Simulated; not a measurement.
# Se4Rb2Tl2, BLYP: a self-consistent calculation at fixed positions

Program: an electronic-structure code (development build), plane waves with its own PAW datasets. The cell is a known structure type with other elements put in, at an estimated volume. It was generated, and needn't be a real material.

## Input

Lengths are in Å, energies in eV and positions fractional. Keys for the starting density, mixing and convergence are left out.

```yaml
crystal:
  lattice:
    - [4.406175, 0.0, 0.0]
    - [0.0, 4.743489, 0.0]
    - [0.0, 0.0, 12.649305]
  atoms:
    - { symbol: Se, position: [0.0, 0.5, 0.272] }
    - { symbol: Se, position: [0.5, 0.5, 0.772] }
    - { symbol: Se, position: [0.0, 0.5, 0.728] }
    - { symbol: Se, position: [0.5, 0.5, 0.228] }
    - { symbol: Rb, position: [0.0, 0.0, 0.0] }
    - { symbol: Rb, position: [0.5, 0.0, 0.5] }
    - { symbol: Tl, position: [0.5, 0.5, 0.0] }
    - { symbol: Tl, position: [0.0, 0.5, 0.5] }
kpoints:
  mp_grid: { grid: [4, 4, 2], shift: [0.0, 0.5, 0.5] }
magnetization:
  spin_polarized: false
scf:
  occupations: { method: fermi_dirac }
  lower_state_search: "off"
hamiltonian:
  pseudopotentials: { kind: paw }
  xc: blyp
basis:
  ecutwfc: 420
```

## Result

- Free energy: -51422.0941 eV per cell, -6427.7618 eV per atom (its zero depends on the PAW datasets)
- Energy extrapolated to zero smearing: -51421.9997 eV per cell
- Valence electrons: 108
- k-points at the start of the run: 6
- Spin: not polarised

Electrons near each atom are the smooth valence density's integral over a sphere (radii in Å: Se 1.40, Rb 1.40, Tl 1.40). The spheres may overlap, only waves up to 11 Å⁻¹ are summed, and the values aren't ionic charges.

| Atom | Electrons |
|---|---|
| Se 1 | 15.24 |
| Se 2 | 15.24 |
| Se 3 | 15.24 |
| Se 4 | 15.24 |
| Rb 5 | 7.52 |
| Rb 6 | 7.52 |
| Tl 7 | 11.33 |
| Tl 8 | 11.33 |

Long-wave Fourier components of the smooth valence density, as its integral over the cell times exp(-iG·r), in electrons:

| h k l | d, Å | Re | Im |
|---|---|---|---|
| 0 0 2 | 6.325 | -19.4 | 0.00 |
| 0 1 0 | 4.744 | -61.1 | 0.00 |
| 1 0 1 | 4.161 | -14.0 | 0.00 |
| 1 0 -1 | 4.161 | -14.0 | 0.00 |
| 0 1 2 | 3.795 | 40.9 | 0.00 |
| 0 1 -2 | 3.795 | 40.9 | 0.00 |
| 0 0 4 | 3.162 | 61.8 | 0.00 |
| 1 1 1 | 3.128 | 29.3 | 0.00 |
| 1 1 -1 | 3.128 | 29.3 | 0.00 |
| 1 -1 1 | 3.128 | 29.3 | 0.00 |
| 1 -1 -1 | 3.128 | 29.3 | 0.00 |
| 1 0 3 | 3.046 | 12.4 | 0.00 |
| 1 0 -3 | 3.046 | 12.4 | 0.00 |
| 0 1 4 | 2.631 | -38.4 | 0.00 |

This state isn't known to be the ground state.
